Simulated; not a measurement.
# Hf4CuSi4, r2SCAN: a self-consistent calculation at fixed positions

Program: an electronic-structure code (development build), plane waves with its own PAW datasets. The cell is strained, with displaced atoms. It was generated, and needn't be a real material.

## Input

Lengths are in Å, energies in eV and positions fractional. Keys for the starting density, mixing and convergence are left out.

```yaml
crystal:
  lattice:
    - [-0.009175, 3.820086, 0.072629]
    - [4.783047, -1.921903, -0.003696]
    - [-1.932579, 1.757112, -8.197096]
  atoms:
    - { symbol: Hf, position: [0.117884, 0.848741, 0.631757] }
    - { symbol: Hf, position: [0.86864, 0.142613, 0.388946] }
    - { symbol: Hf, position: [0.793262, 0.320629, 0.826566] }
    - { symbol: Hf, position: [0.291649, 0.573105, 0.165789] }
    - { symbol: Cu, position: [0.058651, 0.977751, 0.01349] }
    - { symbol: Si, position: [0.426192, 0.358844, 0.608327] }
    - { symbol: Si, position: [0.641448, 0.675512, 0.386282] }
    - { symbol: Si, position: [0.408035, 0.747204, 0.840136] }
    - { symbol: Si, position: [0.530561, 0.240104, 0.158585] }
kpoints:
  mp_grid: { grid: [5, 4, 3], shift: [0.0, 0.5, 0.5] }
magnetization:
  spin_polarized: false
scf:
  occupations: { method: fermi_dirac }
  lower_state_search: "off"
hamiltonian:
  pseudopotentials: { kind: paw }
  xc: r2scan
basis:
  ecutwfc: 500
```

## Result

- Free energy: -72121.9345 eV per cell, -8013.5483 eV per atom (its zero depends on the PAW datasets)
- Energy extrapolated to zero smearing: -72121.8806 eV per cell
- Valence electrons: 139
- k-points at the start of the run: 30
- Spin: not polarised

Electrons near each atom are the smooth valence density's integral over a sphere (radii in Å: Hf 1.40, Cu 1.40, Si 1.40). The spheres may overlap, only waves up to 11 Å⁻¹ are summed, and the values aren't ionic charges.

| Atom | Electrons |
|---|---|
| Hf 1 | 24.16 |
| Hf 2 | 24.26 |
| Hf 3 | 24.09 |
| Hf 4 | 24.36 |
| Cu 5 | 18.90 |
| Si 6 | 3.87 |
| Si 7 | 4.09 |
| Si 8 | 3.85 |
| Si 9 | 4.11 |

Long-wave Fourier components of the smooth valence density, as its integral over the cell times exp(-iG·r), in electrons:

| h k l | d, Å | Re | Im |
|---|---|---|---|
| 0 0 1 | 8.216 | 5.04 | 1.23 |
| 0 1 0 | 4.645 | 11.7 | -6.62 |
| 0 1 -1 | 4.524 | -14.7 | -8.20 |
| 0 0 2 | 4.108 | -5.08 | -4.06 |
| 0 1 1 | 3.689 | -12.2 | 5.84 |
| 1 0 0 | 3.527 | 36.4 | -4.62 |
| 0 1 -2 | 3.514 | -17.3 | -2.68 |
| 1 -1 1 | 3.508 | 46.6 | -16.2 |
| 1 -1 0 | 3.430 | -12.2 | 7.22 |
| 1 0 1 | 3.353 | -16.4 | 0.44 |
| 1 0 -1 | 3.140 | 7.21 | -17.7 |
| 1 -1 2 | 3.054 | 3.74 | -23.6 |
| 1 -1 -1 | 2.907 | -34.1 | 12.0 |
| 1 0 2 | 2.804 | -37.6 | 1.41 |

This state isn't known to be the ground state.
